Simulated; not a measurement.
# Ru2Si2Ce, PBE: a self-consistent calculation at fixed positions

Program: an electronic-structure code (development build), plane waves with its own PAW datasets. The cell is strained, with displaced atoms. It was generated, and needn't be a real material.

## Input

Lengths are in Å, energies in eV and positions fractional. Keys for the starting density, mixing and convergence are left out.

```yaml
crystal:
  lattice:
    - [-0.055436, 4.169899, -0.008086]
    - [4.080408, -0.055436, -0.024844]
    - [2.041557, 2.066693, -4.867224]
  atoms:
    - { symbol: Ru, position: [0.768925, 0.328307, 0.483124] }
    - { symbol: Ru, position: [0.232838, 0.752713, 0.50365] }
    - { symbol: Si, position: [0.377247, 0.343255, 0.264587] }
    - { symbol: Si, position: [0.63594, 0.627663, 0.716166] }
    - { symbol: Ce, position: [0.93388, 0.000998, 0.058787] }
kpoints:
  mp_grid: { grid: [5, 5, 4], shift: [0.5, 0.5, 0.5] }
magnetization:
  spin_polarized: false
scf:
  occupations: { method: fermi_dirac }
  lower_state_search: "off"
hamiltonian:
  pseudopotentials: { kind: paw }
  xc: pbe
basis:
  ecutwfc: 420
```

## Result

- Free energy: -19607.1530 eV per cell, -3921.4306 eV per atom (its zero depends on the PAW datasets)
- Energy extrapolated to zero smearing: -19607.0673 eV per cell
- Valence electrons: 52
- k-points at the start of the run: 50
- Spin: not polarised

Electrons near each atom are the smooth valence density's integral over a sphere (radii in Å: Ru 1.40, Si 1.40, Ce 1.40). The spheres may overlap, only waves up to 11 Å⁻¹ are summed, and the values aren't ionic charges.

| Atom | Electrons |
|---|---|
| Ru 1 | 15.77 |
| Ru 2 | 15.68 |
| Si 3 | 4.14 |
| Si 4 | 4.40 |
| Ce 5 | 9.45 |

Long-wave Fourier components of the smooth valence density, as its integral over the cell times exp(-iG·r), in electrons:

| h k l | d, Å | Re | Im |
|---|---|---|---|
| 0 0 1 | 4.851 | -19.4 | -4.08 |
| 1 0 1 | 3.836 | 3.05 | 0.22 |
| 1 0 0 | 3.824 | 5.99 | 2.73 |
| 0 1 1 | 3.777 | 7.40 | -3.58 |
| 0 1 0 | 3.744 | -1.21 | 1.12 |
| 1 -1 0 | 2.956 | -12.3 | -3.27 |
| 1 1 1 | 2.877 | -11.3 | 4.36 |
| 1 0 2 | 2.560 | 4.01 | -0.96 |
| 1 0 -1 | 2.550 | 0.44 | 2.31 |
| 0 1 2 | 2.549 | 1.61 | -1.64 |
| 1 -1 -1 | 2.530 | 17.9 | 5.66 |
| 0 1 -1 | 2.519 | 8.54 | -0.25 |
| 1 -1 1 | 2.517 | 18.0 | 4.78 |
| 1 1 2 | 2.487 | 17.9 | -3.80 |

This state isn't known to be the ground state.
